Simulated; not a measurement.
# LiSr2OsO6, a composed functional +U: a self-consistent calculation at fixed positions

Program: an electronic-structure code (development build), plane waves with its own PAW datasets. The cell is a known structure type with other elements put in, at an estimated volume. It was generated, and needn't be a real material.

## Input

Lengths are in Å, energies in eV and positions fractional. Keys for the starting density, mixing and convergence are left out.

```yaml
crystal:
  lattice:
    - [0.0, 3.973994, 3.973994]
    - [3.973994, 0.0, 3.973994]
    - [3.973994, 3.973994, 0.0]
  atoms:
    - { symbol: Li, position: [0.5, 0.5, 0.5] }
    - { symbol: Sr, position: [0.25, 0.25, 0.25] }
    - { symbol: Sr, position: [0.75, 0.75, 0.75] }
    - { symbol: Os, position: [0.0, 0.0, 0.0] }
    - { symbol: O, position: [0.767, 0.233, 0.233] }
    - { symbol: O, position: [0.233, 0.767, 0.233] }
    - { symbol: O, position: [0.233, 0.767, 0.767] }
    - { symbol: O, position: [0.767, 0.233, 0.767] }
    - { symbol: O, position: [0.233, 0.233, 0.767] }
    - { symbol: O, position: [0.767, 0.767, 0.233] }
kpoints:
  mp_grid: { grid: [4, 4, 4], shift: [0.0, 0.0, 0.0] }
magnetization:
  spin_polarized: false
scf:
  occupations: { method: tetrahedron }
  lower_state_search: "off"
hamiltonian:
  pseudopotentials: { kind: paw }
  xc: { exchange: r2scan, correlation: pbesol }
  hubbard:
    projectors: all-electron-ortho-atomic
    sites: [{ species: Os, l: d, u_eff: 2.97 }]
basis:
  ecutwfc: 500
```

## Result

- Free energy: -22162.6092 eV per cell, -2216.2609 eV per atom (its zero depends on the PAW datasets)
- Valence electrons: 75
- k-points at the start of the run: 8
- Spin: not polarised

Electrons near each atom are the smooth valence density's integral over a sphere (radii in Å: Li 1.40, Sr 1.40, Os 1.40, O 0.95). The spheres may overlap, only waves up to 11 Å⁻¹ are summed, and the values aren't ionic charges.

| Atom | Electrons |
|---|---|
| Li 1 | 3.20 |
| Sr 2 | 7.97 |
| Sr 3 | 7.97 |
| Os 4 | 16.56 |
| O 5 | 5.78 |
| O 6 | 5.78 |
| O 7 | 5.78 |
| O 8 | 5.78 |
| O 9 | 5.78 |
| O 10 | 5.78 |

Eigenvalues of the Hubbard occupation matrices (for one spin):

- Os 4 5d: 0.48 0.48 0.60 0.60 0.60

Long-wave Fourier components of the smooth valence density, as its integral over the cell times exp(-iG·r), in electrons:

| h k l | d, Å | Re | Im |
|---|---|---|---|
| 0 0 1 | 4.589 | 13.0 | 0.00 |
| 0 1 0 | 4.589 | 13.0 | 0.00 |
| 1 0 0 | 4.589 | 13.0 | 0.00 |
| 1 1 1 | 4.589 | 13.0 | 0.00 |
| 0 1 1 | 3.974 | 11.6 | 0.00 |
| 1 0 1 | 3.974 | 11.6 | 0.00 |
| 1 1 0 | 3.974 | 11.6 | 0.00 |
| 0 1 -1 | 2.810 | 10.2 | 0.00 |
| 1 0 -1 | 2.810 | 10.2 | 0.00 |
| 1 1 2 | 2.810 | 10.2 | 0.00 |
| 1 2 1 | 2.810 | 10.2 | 0.00 |
| 1 -1 0 | 2.810 | 10.2 | 0.00 |
| 2 1 1 | 2.810 | 10.2 | 0.00 |
| 0 1 2 | 2.396 | 4.32 | 0.00 |

This state isn't known to be the ground state.
